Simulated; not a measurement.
# Sm2Sb2, PBE: a self-consistent calculation at fixed positions

Program: an electronic-structure code (development build), plane waves with its own PAW datasets. The cell matches entry 9008720 of the Crystallography Open Database, at 0.978 times its volume per atom.

## Input

Lengths are in Å, energies in eV and positions fractional. Keys for the starting density, mixing and convergence are left out.

```yaml
crystal:
  lattice:
    - [3.1122671, 3.1122671, 6.22453421]
    - [6.22453421, 3.1122671, 3.1122671]
    - [3.1122671, 6.22453421, 3.1122671]
  atoms:
    - { symbol: Sm, position: [0.0, 0.0, 0.0], spin: 5.0 }
    - { symbol: Sm, position: [0.5, 0.5, 0.5], spin: -5.0 }
    - { symbol: Sb, position: [0.25, 0.25, 0.25] }
    - { symbol: Sb, position: [0.75, 0.75, 0.75] }
kpoints:
  mp_grid: { grid: [5, 5, 5], shift: [0.0, 0.0, 0.0] }
magnetization:
  spin_polarized: true
scf:
  occupations: { method: tetrahedron }
hamiltonian:
  pseudopotentials: { kind: paw }
  xc: pbe
basis:
  ecutwfc: 420
```

## Result

- Free energy: -29461.6865 eV per cell, -7365.4216 eV per atom (its zero depends on the PAW datasets)
- Valence electrons: 62
- k-points at the start of the run: 19
- Spin: collinear
- Total spin moment of the cell: about 0.0 μB

Electrons near each atom are the smooth valence density's integral over a sphere (radii in Å: Sm 1.40, Sb 1.40). The spheres may overlap, only waves up to 11 Å⁻¹ are summed, and the values aren't ionic charges. The spin moments are the program's own, from other spheres that don't overlap.

| Atom | Electrons | Spin moment, μB |
|---|---|---|
| Sm 1 | 13.74 | 5.50 |
| Sm 2 | 13.74 | -5.49 |
| Sb 3 | 13.29 | 0.00 |
| Sb 4 | 13.29 | 0.00 |

Long-wave Fourier components of the smooth valence density, as its integral over the cell times exp(-iG·r), in electrons:

| h k l | d, Å | Re | Im |
|---|---|---|---|
| 1 1 0 | 3.594 | -0.20 | 0.00 |
| 0 1 1 | 3.594 | -0.20 | 0.00 |
| 1 0 1 | 3.594 | -0.20 | 0.00 |
| 2 2 2 | 3.594 | -0.20 | 0.00 |
| 1 2 1 | 3.112 | 36.3 | 0.00 |
| 2 1 1 | 3.112 | 36.3 | 0.00 |
| 1 1 2 | 3.112 | 36.3 | 0.00 |
| 1 -1 0 | 2.201 | 25.0 | 0.00 |
| 0 1 -1 | 2.201 | 25.0 | 0.00 |
| 1 0 -1 | 2.201 | 25.0 | 0.00 |
| 2 3 3 | 2.201 | 25.0 | 0.00 |
| 3 2 3 | 2.201 | 25.0 | 0.00 |
| 3 3 2 | 2.201 | 25.0 | 0.00 |
| 0 2 0 | 1.877 | -1.48 | 0.00 |

This state isn't known to be the ground state. An open f shell has many self-consistent states, and a run often ends in a higher one.
